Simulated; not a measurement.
# Cu2Sc2O4, r2SCAN with spin-orbit coupling: a self-consistent calculation at fixed positions

Program: an electronic-structure code (development build), plane waves with its own PAW datasets. The cell matches entry 4000157 of the Crystallography Open Database, at 1.009 times its volume per atom.

## Input

Lengths are in Å, energies in eV and positions fractional. Keys for the starting density, mixing and convergence are left out.

```yaml
crystal:
  lattice:
    - [3.225878, 0.0, 0.0]
    - [-1.612939, 2.793695, 0.0]
    - [0.0, 0.0, 11.442975]
  atoms:
    - { symbol: Cu, position: [0.3333, 0.6667, 0.25], spin: 1, spin_axis: [0.0, 0.0, 1.0] }
    - { symbol: Cu, position: [0.6666, 0.3333, 0.75], spin: 1, spin_axis: [0.0, 0.0, 1.0] }
    - { symbol: Sc, position: [0.0, 0.0, 0.0] }
    - { symbol: Sc, position: [0.0, 0.0, 0.5] }
    - { symbol: O, position: [0.3333, 0.6667, 0.08941] }
    - { symbol: O, position: [0.6666, 0.3333, 0.58941] }
    - { symbol: O, position: [0.3333, 0.6667, 0.41059] }
    - { symbol: O, position: [0.6667, 0.3334, 0.91059] }
kpoints:
  mp_grid: { grid: [6, 6, 2], shift: [0.0, 0.0, 0.5] }
magnetization:
  noncollinear: true
  spin_orbit: true
scf:
  occupations: { method: fermi_dirac }
hamiltonian:
  pseudopotentials: { kind: paw_fr }
  xc: r2scan
basis:
  ecutwfc: 500
```

## Result

- Free energy: -19823.5065 eV per cell, -2477.9383 eV per atom (its zero depends on the PAW datasets)
- Energy extrapolated to zero smearing: -19823.5065 eV per cell
- Valence electrons: 84
- k-points at the start of the run: 72
- Spin: spinor wavefunctions, with every site's spin moment under 0.01 μB

Electrons near each atom are the smooth valence density's integral over a sphere (radii in Å: Cu 1.40, Sc 1.40, O 0.95). The spheres may overlap, only waves up to 11 Å⁻¹ are summed, and the values aren't ionic charges.

| Atom | Electrons |
|---|---|
| Cu 1 | 18.98 |
| Cu 2 | 18.98 |
| Sc 3 | 9.89 |
| Sc 4 | 9.89 |
| O 5 | 5.80 |
| O 6 | 5.80 |
| O 7 | 5.80 |
| O 8 | 5.80 |

Long-wave Fourier components of the smooth valence density, as its integral over the cell times exp(-iG·r), in electrons:

| h k l | d, Å | Re | Im |
|---|---|---|---|
| 0 0 2 | 5.721 | -7.11 | 0.00 |
| 0 0 4 | 2.861 | 29.7 | 0.00 |
| 0 1 0 | 2.794 | -10.9 | 0.00 |
| 1 0 0 | 2.794 | -11.0 | -0.01 |
| 1 -1 0 | 2.794 | -11.0 | -0.01 |
| 0 1 1 | 2.714 | 31.8 | 0.00 |
| 0 1 -1 | 2.714 | -31.8 | 0.00 |
| 1 0 1 | 2.714 | -31.8 | -0.01 |
| 1 0 -1 | 2.714 | 31.8 | 0.01 |
| 1 -1 1 | 2.714 | 31.8 | 0.01 |
| 1 -1 -1 | 2.714 | -31.8 | -0.01 |
| 0 1 2 | 2.510 | 20.5 | 0.00 |
| 0 1 -2 | 2.510 | 20.5 | 0.00 |
| 1 0 2 | 2.510 | 20.5 | 0.01 |

This state isn't known to be the ground state.
